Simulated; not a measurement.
# Tb2O2Br2, LDA with spin-orbit coupling: a self-consistent calculation at fixed positions

Program: an electronic-structure code (development build), plane waves with its own PAW datasets. The cell is a known structure type with other elements put in, at an estimated volume. It was generated, and needn't be a real material.

## Input

Lengths are in Å, energies in eV and positions fractional. Keys for the starting density, mixing and convergence are left out.

```yaml
crystal:
  lattice:
    - [3.982921, 0.0, 0.0]
    - [0.0, 3.982921, 0.0]
    - [0.0, 0.0, 7.312353]
  atoms:
    - { symbol: Tb, position: [0.25, 0.25, 0.15763], spin: 6, spin_axis: [-0.11509, -0.7025, 0.70232] }
    - { symbol: Tb, position: [0.75, 0.75, 0.84237], spin: 6, spin_axis: [-0.11509, -0.7025, 0.70232] }
    - { symbol: O, position: [0.75, 0.25, 0.0] }
    - { symbol: O, position: [0.25, 0.75, 0.0] }
    - { symbol: Br, position: [0.25, 0.25, 0.64087] }
    - { symbol: Br, position: [0.75, 0.75, 0.35913] }
kpoints:
  mp_grid: { grid: [5, 5, 3], shift: [0.5, 0.5, 0.0] }
magnetization:
  noncollinear: true
  spin_orbit: true
scf:
  occupations: { method: fermi_dirac }
hamiltonian:
  pseudopotentials: { kind: paw_fr }
  xc: lda
basis:
  ecutwfc: 420
```

## Result

- Free energy: -26000.1878 eV per cell, -4333.3646 eV per atom (its zero depends on the PAW datasets)
- Energy extrapolated to zero smearing: -25999.9809 eV per cell
- Valence electrons: 64
- k-points at the start of the run: 38
- Spin: spinor wavefunctions
- Total spin moment of the cell: about (0.0, 11.8, 0.0) μB

Electrons near each atom are the smooth valence density's integral over a sphere (radii in Å: Tb 1.40, O 0.95, Br 1.40). The spheres may overlap, only waves up to 11 Å⁻¹ are summed, and the values aren't ionic charges. The spin moments are the program's own, under a smooth weight round each atom that overlaps its neighbours', so an atom can show some of a neighbour's spin and they needn't add up to the total.

| Atom | Electrons | Spin moment (x, y, z), μB |
|---|---|---|
| Tb 1 | 16.76 | 0.01, 5.62, 0.00 |
| Tb 2 | 16.76 | 0.01, 5.62, 0.00 |
| O 3 | 5.68 | 0.00, 0.21, 0.00 |
| O 4 | 5.68 | 0.00, 0.21, 0.00 |
| Br 5 | 6.10 | 0.00, 0.01, 0.00 |
| Br 6 | 6.10 | 0.00, 0.01, 0.00 |

Long-wave Fourier components of the smooth valence density, as its integral over the cell times exp(-iG·r), in electrons:

| h k l | d, Å | Re | Im |
|---|---|---|---|
| 0 0 1 | 7.312 | 22.6 | 0.00 |
| 0 0 2 | 3.656 | -1.89 | 0.00 |
| 0 1 1 | 3.498 | -15.7 | 0.00 |
| 0 1 -1 | 3.498 | 15.7 | 0.00 |
| 1 0 1 | 3.498 | -15.7 | 0.00 |
| 1 0 -1 | 3.498 | 15.7 | 0.00 |
| 1 1 0 | 2.816 | -18.2 | 0.00 |
| 1 -1 0 | 2.816 | 18.2 | 0.00 |
| 0 1 2 | 2.693 | -23.9 | 0.00 |
| 0 1 -2 | 2.693 | 23.9 | 0.00 |
| 1 0 2 | 2.693 | -23.9 | 0.00 |
| 1 0 -2 | 2.693 | 23.9 | 0.00 |
| 1 1 1 | 2.628 | -0.38 | 0.00 |
| 1 1 -1 | 2.628 | -0.38 | 0.00 |

This state isn't known to be the ground state. An open f shell has many self-consistent states, and a run often ends in a higher one.
